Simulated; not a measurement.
# Au3Yb4Mg4, PBE: a self-consistent calculation at fixed positions

Program: an electronic-structure code (development build), plane waves with its own PAW datasets. The cell is a crystal's, with a point defect. It was generated, and needn't be a real material.

## Input

Lengths are in Å, energies in eV and positions fractional. Keys for the starting density, mixing and convergence are left out.

```yaml
crystal:
  lattice:
    - [7.275078, -0.009416, 0.077921]
    - [-0.005563, 4.377421, 0.013789]
    - [0.091239, 0.027331, 8.645103]
  atoms:
    - { symbol: Au, position: [0.267414, 0.233875, 0.371426] }
    - { symbol: Au, position: [0.761721, 0.284846, 0.126979] }
    - { symbol: Au, position: [0.739315, 0.751125, 0.633325] }
    - { symbol: Yb, position: [0.003538, 0.197039, 0.683166] }
    - { symbol: Yb, position: [0.485717, 0.719089, 0.159639] }
    - { symbol: Yb, position: [0.495982, 0.257225, 0.825724] }
    - { symbol: Yb, position: [0.97564, 0.801092, 0.312716] }
    - { symbol: Mg, position: [0.131831, 0.28585, 0.066291] }
    - { symbol: Mg, position: [0.331443, 0.761678, 0.554756] }
    - { symbol: Mg, position: [0.639397, 0.311497, 0.417482] }
    - { symbol: Mg, position: [0.85449, 0.751055, 0.926995] }
kpoints:
  mp_grid: { grid: [3, 4, 2], shift: [0.5, 0.0, 0.0] }
magnetization:
  spin_polarized: false
scf:
  occupations: { method: fermi_dirac }
  lower_state_search: "off"
hamiltonian:
  pseudopotentials: { kind: paw }
  xc: pbe
basis:
  ecutwfc: 420
```

## Result

- Free energy: -102328.2685 eV per cell, -9302.5699 eV per atom (its zero depends on the PAW datasets)
- Energy extrapolated to zero smearing: -102328.0362 eV per cell
- Valence electrons: 193
- k-points at the start of the run: 14
- Spin: not polarised

Electrons near each atom are the smooth valence density's integral over a sphere (radii in Å: Au 1.40, Yb 1.40, Mg 1.40). The spheres may overlap, only waves up to 11 Å⁻¹ are summed, and the values aren't ionic charges.

| Atom | Electrons |
|---|---|
| Au 1 | 17.92 |
| Au 2 | 17.97 |
| Au 3 | 17.91 |
| Yb 4 | 22.04 |
| Yb 5 | 22.05 |
| Yb 6 | 21.97 |
| Yb 7 | 22.03 |
| Mg 8 | 8.97 |
| Mg 9 | 8.97 |
| Mg 10 | 9.03 |
| Mg 11 | 9.02 |

Long-wave Fourier components of the smooth valence density, as its integral over the cell times exp(-iG·r), in electrons:

| h k l | d, Å | Re | Im |
|---|---|---|---|
| 0 0 1 | 8.643 | -7.20 | -12.8 |
| 1 0 0 | 7.274 | -0.49 | 17.4 |
| 1 0 1 | 5.625 | -25.2 | 11.1 |
| 1 0 -1 | 5.508 | -5.61 | 11.2 |
| 0 1 0 | 4.377 | 1.98 | -14.0 |
| 0 0 2 | 4.322 | -27.9 | -15.1 |
| 0 1 1 | 3.915 | 11.2 | -2.62 |
| 0 1 -1 | 3.895 | -30.9 | -14.8 |
| 1 -1 0 | 3.755 | 31.5 | -5.01 |
| 1 0 2 | 3.751 | 13.7 | -7.02 |
| 1 1 0 | 3.746 | 0.87 | -4.32 |
| 1 0 -2 | 3.681 | -24.6 | -1.52 |
| 2 0 0 | 3.637 | 23.2 | 10.7 |
| 1 1 1 | 3.458 | 0.95 | -12.6 |

This state isn't known to be the ground state.
